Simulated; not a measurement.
# NaBr6YCs2, PBEsol with spin-orbit coupling: a self-consistent calculation at fixed positions

Program: an electronic-structure code (development build), plane waves with its own PAW datasets. The cell matches entry 4344488 of the Crystallography Open Database, at 1.034 times its volume per atom.

## Input

Lengths are in Å, energies in eV and positions fractional. Keys for the starting density, mixing and convergence are left out.

```yaml
crystal:
  lattice:
    - [0.0, 5.715209, 5.715209]
    - [5.715209, 0.0, 5.715209]
    - [5.715209, 5.715209, 0.0]
  atoms:
    - { symbol: Na, position: [0.5, 0.5, 0.5] }
    - { symbol: Br, position: [0.7554, 0.2446, 0.2446] }
    - { symbol: Br, position: [0.2446, 0.7554, 0.2446] }
    - { symbol: Br, position: [0.2446, 0.7554, 0.7554] }
    - { symbol: Br, position: [0.7554, 0.2446, 0.7554] }
    - { symbol: Br, position: [0.2446, 0.2446, 0.7554] }
    - { symbol: Br, position: [0.7554, 0.7554, 0.2446] }
    - { symbol: "Y", position: [0.0, 0.0, 0.0] }
    - { symbol: Cs, position: [0.25, 0.25, 0.25] }
    - { symbol: Cs, position: [0.75, 0.75, 0.75] }
kpoints:
  mp_grid: { grid: [3, 3, 3], shift: [0.0, 0.0, 0.0] }
magnetization:
  noncollinear: true
  spin_orbit: true
scf:
  occupations: { method: fermi_dirac }
hamiltonian:
  pseudopotentials: { kind: paw_fr }
  xc: pbesol
basis:
  ecutwfc: 420
```

## Result

- Free energy: -32890.8970 eV per cell, -3289.0897 eV per atom (its zero depends on the PAW datasets)
- Energy extrapolated to zero smearing: -32890.8970 eV per cell
- Valence electrons: 80
- k-points at the start of the run: 4
- Spin: spinor wavefunctions, with every site's spin moment under 0.01 μB

Electrons near each atom are the smooth valence density's integral over a sphere (radii in Å: Na 1.40, Br 1.40, Y 1.40, Cs 1.40). The spheres may overlap, only waves up to 11 Å⁻¹ are summed, and the values aren't ionic charges.

| Atom | Electrons |
|---|---|
| Na 1 | 8.24 |
| Br 2 | 6.10 |
| Br 3 | 6.10 |
| Br 4 | 6.10 |
| Br 5 | 6.10 |
| Br 6 | 6.10 |
| Br 7 | 6.10 |
| Y 8 | 8.78 |
| Cs 9 | 6.66 |
| Cs 10 | 6.66 |

Long-wave Fourier components of the smooth valence density, as its integral over the cell times exp(-iG·r), in electrons:

| h k l | d, Å | Re | Im |
|---|---|---|---|
| 0 0 1 | 6.599 | 1.99 | 0.00 |
| 0 1 0 | 6.599 | 1.99 | 0.00 |
| 1 0 0 | 6.599 | 1.99 | 0.00 |
| 1 1 1 | 6.599 | 1.99 | 0.00 |
| 0 1 1 | 5.715 | 14.9 | 0.00 |
| 1 0 1 | 5.715 | 14.9 | 0.00 |
| 1 1 0 | 5.715 | 14.9 | 0.00 |
| 0 1 -1 | 4.041 | 14.8 | 0.00 |
| 1 0 -1 | 4.041 | 14.8 | 0.00 |
| 1 1 2 | 4.041 | 14.8 | 0.00 |
| 1 2 1 | 4.041 | 14.8 | 0.00 |
| 1 -1 0 | 4.041 | 14.8 | 0.00 |
| 2 1 1 | 4.041 | 14.8 | 0.00 |
| 0 1 2 | 3.446 | -1.26 | 0.00 |

This state isn't known to be the ground state.
